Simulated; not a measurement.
# BiCrO3, PBE: a self-consistent calculation at fixed positions

Program: an electronic-structure code (development build), plane waves with its own PAW datasets. The cell is a known structure type with other elements put in, at an estimated volume. It was generated, and needn't be a real material.

## Input

Lengths are in Å, energies in eV and positions fractional. Keys for the starting density, mixing and convergence are left out.

```yaml
crystal:
  lattice:
    - [3.91417041, 0.0, 0.0]
    - [0.0, 3.91417041, 0.0]
    - [0.0, 0.0, 3.91417041]
  atoms:
    - { symbol: Bi, position: [0.0, 0.0, 0.0] }
    - { symbol: Cr, position: [0.5, 0.5, 0.5] }
    - { symbol: O, position: [0.0, 0.5, 0.5] }
    - { symbol: O, position: [0.5, 0.0, 0.5] }
    - { symbol: O, position: [0.5, 0.5, 0.0] }
kpoints:
  mp_grid: { grid: [5, 5, 5], shift: [0.5, 0.5, 0.5] }
magnetization:
  spin_polarized: false
scf:
  occupations: { method: fermi_dirac }
  lower_state_search: "off"
hamiltonian:
  pseudopotentials: { kind: paw }
  xc: pbe
basis:
  ecutwfc: 420
```

## Result

- Free energy: -17475.3045 eV per cell, -3495.0609 eV per atom (its zero depends on the PAW datasets)
- Energy extrapolated to zero smearing: -17475.2081 eV per cell
- Valence electrons: 47
- k-points at the start of the run: 10
- Spin: not polarised

Electrons near each atom are the smooth valence density's integral over a sphere (radii in Å: Bi 1.40, Cr 1.40, O 0.95). The spheres may overlap, only waves up to 11 Å⁻¹ are summed, and the values aren't ionic charges.

| Atom | Electrons |
|---|---|
| Bi 1 | 12.41 |
| Cr 2 | 14.35 |
| O 3 | 5.64 |
| O 4 | 5.64 |
| O 5 | 5.64 |

Long-wave Fourier components of the smooth valence density, as the integral over the cell of the density times exp(-iG·r), in electrons:

| h k l | d, Å | Re | Im |
|---|---|---|---|
| 0 0 1 | 3.914 | -6.01 | 0.00 |
| 0 1 0 | 3.914 | -6.01 | 0.00 |
| 1 0 0 | 3.914 | -6.01 | 0.00 |
| 0 1 1 | 2.768 | 11.7 | 0.00 |
| 0 1 -1 | 2.768 | 11.7 | 0.00 |
| 1 0 1 | 2.768 | 11.7 | 0.00 |
| 1 0 -1 | 2.768 | 11.7 | 0.00 |
| 1 1 0 | 2.768 | 11.7 | 0.00 |
| 1 -1 0 | 2.768 | 11.7 | 0.00 |
| 1 1 1 | 2.260 | 8.51 | 0.00 |
| 1 1 -1 | 2.260 | 8.51 | 0.00 |
| 1 -1 1 | 2.260 | 8.51 | 0.00 |
| 1 -1 -1 | 2.260 | 8.51 | 0.00 |
| 0 0 2 | 1.957 | 19.4 | 0.00 |

This state isn't known to be the ground state. Spin polarisation was switched off, and a magnetic state may lie much lower.
